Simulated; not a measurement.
# Ge2H2, PBE: a self-consistent calculation at fixed positions

Program: an electronic-structure code (development build), plane waves with its own PAW datasets. The cell is a known structure type with other elements put in, then strained and with its atoms displaced. It was generated, and needn't be a real material.

## Input

Lengths are in Å, energies in eV and positions fractional. Keys for the starting density, mixing and convergence are left out.

```yaml
crystal:
  lattice:
    - [3.955528, -0.064993, -0.085871]
    - [-2.03405, 3.388002, 0.127974]
    - [-0.121071, 0.138447, 5.697017]
  atoms:
    - { symbol: Ge, position: [0.324051, 0.660679, 0.076676] }
    - { symbol: Ge, position: [0.663209, 0.339535, 0.920439] }
    - { symbol: H, position: [0.3344, 0.670848, 0.331386] }
    - { symbol: H, position: [0.67002, 0.328484, 0.660824] }
kpoints:
  mp_grid: { grid: [5, 5, 3], shift: [0.0, 0.0, 0.0] }
magnetization:
  spin_polarized: false
scf:
  occupations: { method: fermi_dirac }
  lower_state_search: "off"
hamiltonian:
  pseudopotentials: { kind: paw }
  xc: pbe
basis:
  ecutwfc: 420
```

## Result

- Free energy: -8620.9843 eV per cell, -2155.2461 eV per atom (its zero depends on the PAW datasets)
- Energy extrapolated to zero smearing: -8620.9843 eV per cell
- Valence electrons: 30
- k-points at the start of the run: 38
- Spin: not polarised

Electrons near each atom are the smooth valence density's integral over a sphere (radii in Å: Ge 1.40, H 0.66). The spheres may overlap, only waves up to 11 Å⁻¹ are summed, and the values aren't ionic charges.

| Atom | Electrons |
|---|---|
| Ge 1 | 13.36 |
| Ge 2 | 13.32 |
| H 3 | 0.73 |
| H 4 | 0.71 |

Long-wave Fourier components of the smooth valence density, as its integral over the cell times exp(-iG·r), in electrons:

| h k l | d, Å | Re | Im |
|---|---|---|---|
| 0 0 1 | 5.688 | 20.9 | 0.18 |
| 1 -1 0 | 3.452 | -10.9 | -0.39 |
| 1 0 0 | 3.358 | -10.7 | -0.39 |
| 0 1 0 | 3.351 | -11.7 | 0.01 |
| 1 -1 -1 | 3.035 | -17.0 | -0.49 |
| 0 1 1 | 2.951 | -0.03 | 0.02 |
| 1 0 -1 | 2.906 | 1.03 | -0.06 |
| 1 0 1 | 2.877 | -16.5 | -0.78 |
| 1 -1 1 | 2.874 | 1.03 | 0.00 |
| 0 0 2 | 2.844 | 9.93 | 0.16 |
| 0 1 -1 | 2.828 | -16.9 | 0.17 |
| 1 -1 -2 | 2.264 | -14.9 | -0.44 |
| 0 1 2 | 2.222 | 5.91 | 0.08 |
| 1 0 -2 | 2.182 | 6.65 | 0.19 |

This state isn't known to be the ground state.
